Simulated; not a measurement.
# Ti2As2, r2SCAN: a self-consistent calculation at fixed positions

Program: an electronic-structure code (development build), plane waves with its own PAW datasets. The cell is a known structure type with other elements put in, at an estimated volume. It was generated, and needn't be a real material.

## Input

Lengths are in Å, energies in eV and positions fractional. Keys for the starting density, mixing and convergence are left out.

```yaml
crystal:
  lattice:
    - [5.16688286, 2.58344143, 2.58344143]
    - [2.58344143, 5.16688286, 2.58344143]
    - [2.58344143, 2.58344143, 5.16688286]
  atoms:
    - { symbol: Ti, position: [0.0, 0.0, 0.0], spin: 1.0 }
    - { symbol: Ti, position: [0.5, 0.5, 0.5], spin: -1.0 }
    - { symbol: As, position: [0.25, 0.25, 0.25] }
    - { symbol: As, position: [0.75, 0.75, 0.75] }
kpoints:
  mp_grid: { grid: [6, 6, 6], shift: [0.5, 0.5, 0.5] }
magnetization:
  spin_polarized: true
scf:
  occupations: { method: fermi_dirac, width: 0.0274 }
hamiltonian:
  pseudopotentials: { kind: paw }
  xc: r2scan
basis:
  ecutwfc: 500
```

## Result

- Free energy: -14741.7949 eV per cell, -3685.4487 eV per atom (its zero depends on the PAW datasets)
- Energy extrapolated to zero smearing: -14741.7916 eV per cell
- Valence electrons: 54
- k-points at the start of the run: 28
- Spin: collinear
- Total spin moment of the cell: about 0.0 μB

Electrons near each atom are the smooth valence density's integral over a sphere (radii in Å: Ti 1.40, As 1.40). The spheres may overlap, only waves up to 11 Å⁻¹ are summed, and the values aren't ionic charges. The spin moments are the program's own, from other spheres that don't overlap.

| Atom | Electrons | Spin moment, μB |
|---|---|---|
| Ti 1 | 10.96 | 0.29 |
| Ti 2 | 10.96 | -0.29 |
| As 3 | 14.45 | 0.00 |
| As 4 | 14.45 | 0.00 |

Long-wave Fourier components of the smooth valence density, as the integral over the cell of the density times exp(-iG·r), in electrons:

| h k l | d, Å | Re | Im |
|---|---|---|---|
| 0 1 1 | 2.983 | -5.72 | 0.00 |
| 2 2 2 | 2.983 | -5.72 | 0.00 |
| 1 0 1 | 2.983 | -5.72 | 0.00 |
| 1 1 0 | 2.983 | -5.72 | 0.00 |
| 1 1 2 | 2.583 | 30.8 | 0.00 |
| 1 2 1 | 2.583 | 30.8 | 0.00 |
| 2 1 1 | 2.583 | 30.8 | 0.00 |
| 2 3 3 | 1.827 | 21.4 | 0.00 |
| 1 0 -1 | 1.827 | 21.4 | 0.00 |
| 1 -1 0 | 1.827 | 21.4 | 0.00 |
| 3 3 2 | 1.827 | 21.4 | 0.00 |
| 0 1 -1 | 1.827 | 21.4 | 0.00 |
| 3 2 3 | 1.827 | 21.4 | 0.00 |
| 1 3 2 | 1.558 | -4.06 | 0.00 |

This state isn't known to be the ground state.
